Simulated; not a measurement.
# SrNiLa2O5, a composed functional: a self-consistent calculation at fixed positions

Program: an electronic-structure code (development build), plane waves with its own PAW datasets. The cell is a known structure type with other elements put in, at an estimated volume. It was generated, and needn't be a real material.

## Input

Lengths are in Å, energies in eV and positions fractional. Keys for the starting density, mixing and convergence are left out.

```yaml
crystal:
  lattice:
    - [0.0, 5.92183, 0.0]
    - [3.808388, 0.0, 0.0]
    - [1.904194, 2.960915, -5.810128]
  atoms:
    - { symbol: Sr, position: [0.0, 0.0, 0.0] }
    - { symbol: Ni, position: [0.5, 0.5, 0.0] }
    - { symbol: La, position: [0.7026, 0.2026, 0.5948] }
    - { symbol: La, position: [0.2974, 0.7974, 0.4052] }
    - { symbol: O, position: [0.115, 0.356, 0.288] }
    - { symbol: O, position: [0.597, 0.356, 0.288] }
    - { symbol: O, position: [0.885, 0.644, 0.712] }
    - { symbol: O, position: [0.403, 0.644, 0.712] }
    - { symbol: O, position: [0.5, 0.0, 0.0] }
kpoints:
  mp_grid: { grid: [2, 4, 2], shift: [0, 0, 0] }
magnetization:
  spin_polarized: false
scf:
  occupations: { method: fermi_dirac }
hamiltonian:
  pseudopotentials: { kind: paw }
  xc:
    exchange: hjs_pbesol
    correlation: pbesol
    exx: { coeff: 0.226, omega: 0.231 }
basis:
  ecutwfc: 420
```

## Result

The hybrid ran on the mesh above. Its free energy and density were then corrected to a 4×5×3 mesh, by adding the change that a PBEsol run showed between the two meshes.

- Free energy: -24516.2238 eV per cell, -2724.0249 eV per atom (its zero depends on the PAW datasets)
- Valence electrons: 80
- k-points at the start of the run: 9
- Spin: not polarised

Electrons near each atom are the smooth valence density's integral over a sphere (radii in Å: Sr 1.40, Ni 1.38, La 1.40, O 0.95). The spheres may overlap, only waves up to 11 Å⁻¹ are summed, and the values aren't ionic charges.

| Atom | Electrons |
|---|---|
| Sr 1 | 7.92 |
| Ni 2 | 17.94 |
| La 3 | 8.39 |
| La 4 | 8.39 |
| O 5 | 5.68 |
| O 6 | 5.68 |
| O 7 | 5.68 |
| O 8 | 5.68 |
| O 9 | 5.79 |

Long-wave Fourier components of the smooth valence density, as its integral over the cell times exp(-iG·r), in electrons:

| h k l | d, Å | Re | Im |
|---|---|---|---|
| 0 0 1 | 5.810 | 11.0 | 0.00 |
| 1 0 0 | 5.276 | -19.7 | 0.00 |
| 1 0 1 | 5.276 | -19.7 | 0.00 |
| 0 1 0 | 3.619 | -13.5 | 0.00 |
| 0 1 1 | 3.619 | -13.5 | 0.00 |
| 1 0 2 | 3.242 | -5.48 | 0.00 |
| 1 0 -1 | 3.242 | -5.48 | 0.00 |
| 1 1 1 | 3.203 | 6.02 | 0.00 |
| 1 -1 0 | 3.203 | 6.02 | 0.00 |
| 2 0 1 | 2.961 | 12.2 | 0.00 |
| 0 0 2 | 2.905 | 9.14 | 0.00 |
| 1 1 0 | 2.805 | 18.8 | 0.00 |
| 1 1 2 | 2.805 | 18.8 | 0.00 |
| 1 -1 1 | 2.805 | 18.8 | 0.00 |

This state isn't known to be the ground state.
